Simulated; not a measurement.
# Ca4Au4Pb2, r2SCAN: a self-consistent calculation at fixed positions

Program: an electronic-structure code (development build), plane waves with its own PAW datasets. The cell is strained, with displaced atoms. It was generated, and needn't be a real material.

## Input

Lengths are in Å, energies in eV and positions fractional. Keys for the starting density, mixing and convergence are left out.

```yaml
crystal:
  lattice:
    - [8.033772, -0.011269, -0.017011]
    - [-0.011269, 8.024258, -0.040756]
    - [-0.008096, -0.019396, 3.797242]
  atoms:
    - { symbol: Ca, position: [0.175762, 0.670575, 0.527629] }
    - { symbol: Ca, position: [0.317724, 0.187458, 0.484031] }
    - { symbol: Ca, position: [0.830858, 0.32822, 0.514468] }
    - { symbol: Ca, position: [0.701716, 0.818757, 0.530533] }
    - { symbol: Au, position: [0.645678, 0.120813, 0.006204] }
    - { symbol: Au, position: [0.860616, 0.595111, 0.013749] }
    - { symbol: Au, position: [0.343163, 0.889973, 0.028841] }
    - { symbol: Au, position: [0.11636, 0.385283, 0.034853] }
    - { symbol: Pb, position: [0.02115, 0.010267, 0.051648] }
    - { symbol: Pb, position: [0.469583, 0.503019, 0.984729] }
kpoints:
  mp_grid: { grid: [3, 3, 5], shift: [0.0, 0.5, 0.0] }
magnetization:
  spin_polarized: false
scf:
  occupations: { method: fermi_dirac }
  lower_state_search: "off"
hamiltonian:
  pseudopotentials: { kind: paw }
  xc: r2scan
basis:
  ecutwfc: 500
```

## Result

- Free energy: -83789.1114 eV per cell, -8378.9111 eV per atom (its zero depends on the PAW datasets)
- Energy extrapolated to zero smearing: -83789.0174 eV per cell
- Valence electrons: 144
- k-points at the start of the run: 23
- Spin: not polarised

Electrons near each atom are the smooth valence density's integral over a sphere (radii in Å: Ca 1.40, Au 1.40, Pb 1.40). The spheres may overlap, only waves up to 11 Å⁻¹ are summed, and the values aren't ionic charges.

| Atom | Electrons |
|---|---|
| Ca 1 | 8.49 |
| Ca 2 | 8.47 |
| Ca 3 | 8.52 |
| Ca 4 | 8.42 |
| Au 5 | 17.87 |
| Au 6 | 17.98 |
| Au 7 | 17.92 |
| Au 8 | 18.01 |
| Pb 9 | 12.09 |
| Pb 10 | 12.04 |

Long-wave Fourier components of the smooth valence density, as its integral over the cell times exp(-iG·r), in electrons:

| h k l | d, Å | Re | Im |
|---|---|---|---|
| 1 0 0 | 8.034 | 6.09 | -2.81 |
| 0 1 0 | 8.024 | -2.83 | -3.38 |
| 1 -1 0 | 5.685 | -17.6 | -0.73 |
| 1 1 0 | 5.669 | -13.4 | -3.50 |
| 2 0 0 | 4.017 | -10.0 | 1.84 |
| 0 2 0 | 4.012 | 12.9 | -0.69 |
| 0 0 1 | 3.797 | 47.1 | -7.05 |
| 2 -1 0 | 3.596 | 10.6 | -1.26 |
| 1 -2 0 | 3.593 | -19.4 | -4.19 |
| 2 1 0 | 3.588 | -22.1 | -11.1 |
| 1 2 0 | 3.585 | 24.3 | 1.05 |
| 0 1 -1 | 3.446 | 1.97 | 1.23 |
| 1 0 -1 | 3.439 | 5.09 | 2.45 |
| 1 0 1 | 3.427 | -3.03 | -5.74 |

This state isn't known to be the ground state.
